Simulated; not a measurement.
# SnCoCl4Cu2, LDA +U with spin-orbit coupling: a self-consistent calculation at fixed positions

Program: an electronic-structure code (development build), plane waves with its own PAW datasets. The cell is a known structure type with other elements put in, then strained and with its atoms displaced. It was generated, and needn't be a real material.

## Input

Lengths are in Å, energies in eV and positions fractional. Keys for the starting density, mixing and convergence are left out.

```yaml
crystal:
  lattice:
    - [-0.046688, 5.79262, -0.048154]
    - [5.901656, -0.046688, 0.001202]
    - [2.926281, 2.92111, -5.676981]
  atoms:
    - { symbol: Sn, position: [0.483335, 0.512598, 0.997545] }
    - { symbol: Co, position: [0.003843, 0.983096, 0.995304], spin: 3, spin_axis: [0.41666, 0.41593, -0.80833] }
    - { symbol: Cl, position: [0.360495, 0.370402, 0.745445] }
    - { symbol: Cl, position: [0.641931, 0.117822, 0.250582] }
    - { symbol: Cl, position: [0.894344, 0.887445, 0.734457] }
    - { symbol: Cl, position: [0.111453, 0.63632, 0.246485] }
    - { symbol: Cu, position: [0.743332, 0.247931, 0.498217], spin: 1, spin_axis: [0.41666, 0.41593, -0.80833] }
    - { symbol: Cu, position: [0.2315, 0.737313, 0.492888], spin: 1, spin_axis: [0.41666, 0.41593, -0.80833] }
kpoints:
  mp_grid: { grid: [4, 4, 3], shift: [0.5, 0.0, 0.0] }
magnetization:
  noncollinear: true
  spin_orbit: true
scf:
  occupations: { method: fermi_dirac }
hamiltonian:
  pseudopotentials: { kind: paw_fr }
  xc: lda
  hubbard:
    projectors: all-electron-ortho-atomic
    sites:
      - { species: Co, l: d, u_eff: 4.26 }
      - { species: Cu, l: d, u_eff: 1.26 }
basis:
  ecutwfc: 420
```

## Result

- Free energy: -28230.6777 eV per cell, -3528.8347 eV per atom (its zero depends on the PAW datasets)
- Energy extrapolated to zero smearing: -28230.6140 eV per cell
- Valence electrons: 97
- k-points at the start of the run: 48
- Spin: spinor wavefunctions
- Total spin moment of the cell: about (-1.1, -0.5, -1.6) μB

Electrons near each atom are the smooth valence density's integral over a sphere (radii in Å: Sn 1.40, Co 1.39, Cl 1.28, Cu 1.40). The spheres may overlap, only waves up to 11 Å⁻¹ are summed, and the values aren't ionic charges. The spin moments are the program's own, under a smooth weight round each atom that overlaps its neighbours', so an atom can show some of a neighbour's spin and they needn't add up to the total.

| Atom | Electrons | Spin moment (x, y, z), μB |
|---|---|---|
| Sn 1 | 12.17 | 0.00, 0.00, 0.01 |
| Co 2 | 16.19 | -0.98, -0.49, -1.41 |
| Cl 3 | 6.22 | -0.01, 0.00, -0.01 |
| Cl 4 | 6.19 | -0.01, 0.00, -0.01 |
| Cl 5 | 6.23 | -0.01, 0.00, -0.01 |
| Cl 6 | 6.28 | -0.01, -0.01, -0.01 |
| Cu 7 | 18.22 | 0.00, 0.00, 0.00 |
| Cu 8 | 18.23 | 0.00, 0.00, 0.00 |

Eigenvalues of the Hubbard occupation matrices (spin and orbital together):

- Co 2 3d: 0.03 0.04 0.96 0.97 0.98 0.98 0.98 0.99 0.99 0.99
- Cu 7 3d: 0.99 0.99 0.99 0.99 0.99 0.99 1.00 1.00 1.00 1.00
- Cu 8 3d: 0.99 0.99 0.99 0.99 0.99 0.99 0.99 1.00 1.00 1.00

Long-wave Fourier components of the smooth valence density, as its integral over the cell times exp(-iG·r), in electrons:

| h k l | d, Å | Re | Im |
|---|---|---|---|
| 0 0 1 | 5.653 | -8.54 | -0.39 |
| 0 1 0 | 5.232 | 3.65 | 2.42 |
| 0 1 1 | 5.231 | 5.97 | 2.64 |
| 1 0 1 | 5.190 | 3.60 | -1.73 |
| 1 0 0 | 5.120 | 6.79 | -1.52 |
| 1 -1 0 | 4.167 | -8.39 | -1.03 |
| 1 1 1 | 4.101 | -7.74 | -3.37 |
| 1 -1 1 | 3.374 | 51.8 | 18.1 |
| 1 1 2 | 3.338 | 52.3 | -8.01 |
| 1 -1 -1 | 3.335 | 51.7 | -16.2 |
| 1 1 0 | 3.301 | 52.4 | 20.6 |
| 1 0 2 | 3.183 | 5.74 | -0.90 |
| 0 1 -1 | 3.176 | 4.10 | 1.77 |
| 0 1 2 | 3.176 | 2.16 | 2.07 |

This state isn't known to be the ground state.
